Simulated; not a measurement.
# In10P10, r2SCAN: a self-consistent calculation at fixed positions

Program: an electronic-structure code (development build), plane waves with its own PAW datasets. The cell is a slab in vacuum. It was generated, and needn't be a real material.

## Input

Lengths are in Å, energies in eV and positions fractional. Keys for the starting density, mixing and convergence are left out.

```yaml
crystal:
  lattice:
    - [4.150122, 0.0, 0.0]
    - [2.106184, 3.597371, 0.0]
    - [0.0, 0.0, 47.25974786]
  atoms:
    - { symbol: In, position: [0.118057, 0.134066, 0.16538842] }
    - { symbol: In, position: [0.466208, 0.423946, 0.23669422] }
    - { symbol: In, position: [0.780059, 0.780745, 0.30871885] }
    - { symbol: In, position: [0.149739, 0.105036, 0.37926815] }
    - { symbol: In, position: [0.51308, 0.441559, 0.4534193] }
    - { symbol: In, position: [0.820301, 0.763397, 0.52883903] }
    - { symbol: In, position: [0.144125, 0.111564, 0.59800671] }
    - { symbol: In, position: [0.521749, 0.383535, 0.67175981] }
    - { symbol: In, position: [0.805951, 0.756719, 0.74391776] }
    - { symbol: In, position: [0.198037, 0.049726, 0.81610278] }
    - { symbol: P, position: [0.44025, 0.481065, 0.18468272] }
    - { symbol: P, position: [0.816603, 0.765329, 0.25704647] }
    - { symbol: P, position: [0.114376, 0.118974, 0.32809431] }
    - { symbol: P, position: [0.465385, 0.46236, 0.40170827] }
    - { symbol: P, position: [0.79562, 0.766803, 0.4710972] }
    - { symbol: P, position: [0.168953, 0.08445, 0.54560487] }
    - { symbol: P, position: [0.477923, 0.382523, 0.6152054] }
    - { symbol: P, position: [0.805516, 0.748278, 0.69125313] }
    - { symbol: P, position: [0.14669, 0.092102, 0.76305651] }
    - { symbol: P, position: [0.461472, 0.42841, 0.83461158] }
kpoints:
  mp_grid: { grid: [5, 5, 1], shift: [0.0, 0.5, 0.0] }
magnetization:
  spin_polarized: false
scf:
  occupations: { method: fermi_dirac }
hamiltonian:
  pseudopotentials: { kind: paw }
  xc: r2scan
basis:
  ecutwfc: 500
efield:
  axis: 3
  dipole_correction: true
```

## Result

- Free energy: -63713.4591 eV per cell, -3185.6730 eV per atom (its zero depends on the PAW datasets)
- Energy extrapolated to zero smearing: -63713.3377 eV per cell
- Valence electrons: 180
- k-points at the start of the run: 13
- Spin: not polarised

Electrons near each atom are the smooth valence density's integral over a sphere (radii in Å: In 1.40, P 1.39). The spheres may overlap, only waves up to 11 Å⁻¹ are summed, and the values aren't ionic charges.

| Atom | Electrons |
|---|---|
| In 1 | 11.46 |
| In 2 | 11.55 |
| In 3 | 11.58 |
| In 4 | 11.54 |
| In 5 | 11.63 |
| In 6 | 11.52 |
| In 7 | 11.64 |
| In 8 | 11.49 |
| In 9 | 11.56 |
| In 10 | 11.58 |
| P 11 | 4.59 |
| P 12 | 4.60 |
| P 13 | 4.63 |
| P 14 | 4.56 |
| P 15 | 4.57 |
| P 16 | 4.66 |
| P 17 | 4.61 |
| P 18 | 4.60 |
| P 19 | 4.57 |
| P 20 | 4.39 |

Long-wave Fourier components of the smooth valence density, as its integral over the cell times exp(-iG·r), in electrons:

| h k l | d, Å | Re | Im |
|---|---|---|---|
| 0 0 1 | 47.260 | -60.5 | -1.89 |
| 0 0 2 | 23.630 | -40.2 | -2.06 |
| 0 0 3 | 15.753 | -13.7 | -0.21 |
| 0 0 4 | 11.815 | 6.94 | -0.66 |
| 0 0 5 | 9.452 | 17.3 | 3.80 |
| 0 0 6 | 7.877 | 12.0 | 1.17 |
| 0 0 7 | 6.751 | 4.70 | 0.16 |
| 0 0 8 | 5.907 | -11.5 | -0.63 |
| 0 0 9 | 5.251 | -11.1 | -5.34 |
| 0 0 10 | 4.726 | -11.3 | -1.83 |
| 0 0 11 | 4.296 | 4.88 | 0.75 |
| 0 0 12 | 3.938 | 16.4 | 6.19 |
| 0 0 13 | 3.635 | 41.5 | 25.3 |
| 1 1 0 | 3.608 | -0.44 | -9.56 |

This state isn't known to be the ground state.
